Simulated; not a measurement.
# Ge2Ag2La2, r2SCAN0: a self-consistent calculation at fixed positions

Program: an electronic-structure code (development build), plane waves with its own PAW datasets. The cell is strained, with displaced atoms. It was generated, and needn't be a real material.

## Input

Lengths are in Å, energies in eV and positions fractional. Keys for the starting density, mixing and convergence are left out.

```yaml
crystal:
  lattice:
    - [2.307904, 3.996835, -0.000283]
    - [-2.309617, 3.997824, -0.002681]
    - [0.004154, -0.002964, 7.997293]
  atoms:
    - { symbol: Ge, position: [0.328586, 0.339315, 0.460602] }
    - { symbol: Ge, position: [0.67781, 0.664243, 0.950777] }
    - { symbol: Ag, position: [0.337481, 0.324028, 0.008189] }
    - { symbol: Ag, position: [0.658164, 0.665506, 0.50681] }
    - { symbol: La, position: [0.995925, 0.004557, 0.249908] }
    - { symbol: La, position: [0.004969, 0.99346, 0.747437] }
kpoints:
  mp_grid: { grid: [3, 3, 1], shift: [0, 0, 0] }
magnetization:
  spin_polarized: false
scf:
  occupations: { method: gaussian, width: 0.032 }
hamiltonian:
  pseudopotentials: { kind: paw }
  xc: r2scan0
basis:
  ecutwfc: 500
```

## Result

The hybrid ran on the mesh above. Its free energy and density were then corrected to a 5×5×3 mesh, by adding the change that an r2SCAN run showed between the two meshes.

- Free energy: -36344.3646 eV per cell, -6057.3941 eV per atom (its zero depends on the PAW datasets)
- Valence electrons: 88
- k-points at the start of the run: 5
- Spin: not polarised

Electrons near each atom are the smooth valence density's integral over a sphere (radii in Å: Ge 1.40, Ag 1.40, La 1.40). The spheres may overlap, only waves up to 11 Å⁻¹ are summed, and the values aren't ionic charges.

| Atom | Electrons |
|---|---|
| Ge 1 | 12.98 |
| Ge 2 | 12.97 |
| Ag 3 | 18.20 |
| Ag 4 | 18.21 |
| La 5 | 8.08 |
| La 6 | 8.09 |

Long-wave Fourier components of the smooth valence density, as the integral over the cell of the density times exp(-iG·r), in electrons:

| h k l | d, Å | Re | Im |
|---|---|---|---|
| 0 0 1 | 7.997 | -0.37 | 0.64 |
| 0 1 0 | 3.999 | -14.4 | -0.27 |
| 0 0 2 | 3.999 | 37.1 | 8.96 |
| 1 0 0 | 3.998 | -14.6 | -0.05 |
| 1 1 0 | 3.997 | -14.7 | -0.26 |
| 0 1 -1 | 3.579 | 7.67 | -7.08 |
| 1 0 1 | 3.577 | -5.47 | -5.73 |
| 1 1 -1 | 3.577 | -7.87 | 7.49 |
| 0 1 1 | 3.575 | -5.60 | -7.57 |
| 1 0 -1 | 3.575 | 6.87 | -5.48 |
| 1 1 1 | 3.575 | 4.51 | 6.75 |
| 0 1 -2 | 2.829 | -25.7 | 3.38 |
| 1 1 -2 | 2.828 | -27.8 | 4.38 |
| 1 0 2 | 2.828 | -28.3 | -3.96 |

This state isn't known to be the ground state.
